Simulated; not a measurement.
# Pb3C6Se6, a composed functional: a self-consistent calculation at fixed positions

Program: an electronic-structure code (development build), plane waves with its own PAW datasets. The cell is a known structure type with other elements put in, then strained and with its atoms displaced. It was generated, and needn't be a real material.

## Input

Lengths are in Å, energies in eV and positions fractional. Keys for the starting density, mixing and convergence are left out.

```yaml
crystal:
  lattice:
    - [9.445995, 0.065551, 0.034144]
    - [-4.666224, 8.161181, 0.125516]
    - [0.015074, 0.072687, 4.152689]
  atoms:
    - { symbol: Pb, position: [0.500105, 0.498346, 0.497315] }
    - { symbol: Pb, position: [0.997083, 0.499446, 0.501825] }
    - { symbol: Pb, position: [0.500157, 0.001095, 0.500436] }
    - { symbol: C, position: [0.910685, 0.823653, 0.00478] }
    - { symbol: C, position: [0.089626, 0.911863, 0.999455] }
    - { symbol: C, position: [0.181125, 0.091437, 0.998064] }
    - { symbol: C, position: [0.090502, 0.179751, 0.009035] }
    - { symbol: C, position: [0.911835, 0.088518, 0.003928] }
    - { symbol: C, position: [0.818571, 0.907798, 0.003408] }
    - { symbol: Se, position: [0.795498, 0.592796, 0.993305] }
    - { symbol: Se, position: [0.202801, 0.793864, 0.006494] }
    - { symbol: Se, position: [0.409681, 0.205203, 0.000411] }
    - { symbol: Se, position: [0.203555, 0.413338, 0.992169] }
    - { symbol: Se, position: [0.797376, 0.203908, 0.002893] }
    - { symbol: Se, position: [0.592956, 0.798306, 0.007135] }
kpoints:
  mp_grid: { grid: [3, 3, 4], shift: [0.5, 0.5, 0.0] }
magnetization:
  spin_polarized: false
scf:
  occupations: { method: fermi_dirac, width: 0.0661 }
  lower_state_search: "off"
hamiltonian:
  pseudopotentials: { kind: paw }
  xc: { exchange: b88, correlation: lyp }
total_charge: -1
basis:
  ecutwfc: 420
```

## Result

- Free energy: -70184.7656 eV per cell, -4678.9844 eV per atom (its zero depends on the PAW datasets)
- Energy extrapolated to zero smearing: -70184.7315 eV per cell
- Valence electrons: 163
- k-points at the start of the run: 19
- Spin: not polarised

Electrons near each atom are the smooth valence density's integral over a sphere (radii in Å: Pb 1.40, C 1.06, Se 1.40). The spheres may overlap, only waves up to 11 Å⁻¹ are summed, and the values aren't ionic charges.

| Atom | Electrons |
|---|---|
| Pb 1 | 11.89 |
| Pb 2 | 11.90 |
| Pb 3 | 11.90 |
| C 4 | 4.40 |
| C 5 | 4.36 |
| C 6 | 4.38 |
| C 7 | 4.34 |
| C 8 | 4.36 |
| C 9 | 4.43 |
| Se 10 | 15.25 |
| Se 11 | 15.26 |
| Se 12 | 15.26 |
| Se 13 | 15.22 |
| Se 14 | 15.28 |
| Se 15 | 15.29 |

Long-wave Fourier components of the smooth valence density, as its integral over the cell times exp(-iG·r), in electrons:

| h k l | d, Å | Re | Im |
|---|---|---|---|
| 1 0 0 | 8.231 | -4.82 | 0.43 |
| 0 1 0 | 8.190 | -5.23 | 0.17 |
| 1 -1 0 | 8.134 | -5.38 | 0.02 |
| 1 1 0 | 4.755 | -19.8 | 0.82 |
| 2 -1 0 | 4.723 | -19.8 | 0.81 |
| 1 -2 0 | 4.699 | -19.0 | 0.01 |
| 0 0 1 | 4.151 | 65.7 | -0.57 |
| 2 0 0 | 4.115 | -1.94 | -0.01 |
| 0 2 0 | 4.095 | -1.61 | -0.04 |
| 2 -2 0 | 4.067 | -2.59 | -0.99 |
| 0 1 1 | 3.756 | 14.7 | -0.90 |
| 1 0 1 | 3.742 | 14.4 | 0.55 |
| 1 -1 -1 | 3.714 | 13.3 | 0.39 |
| 1 -1 1 | 3.680 | 14.0 | 0.83 |

This state isn't known to be the ground state.
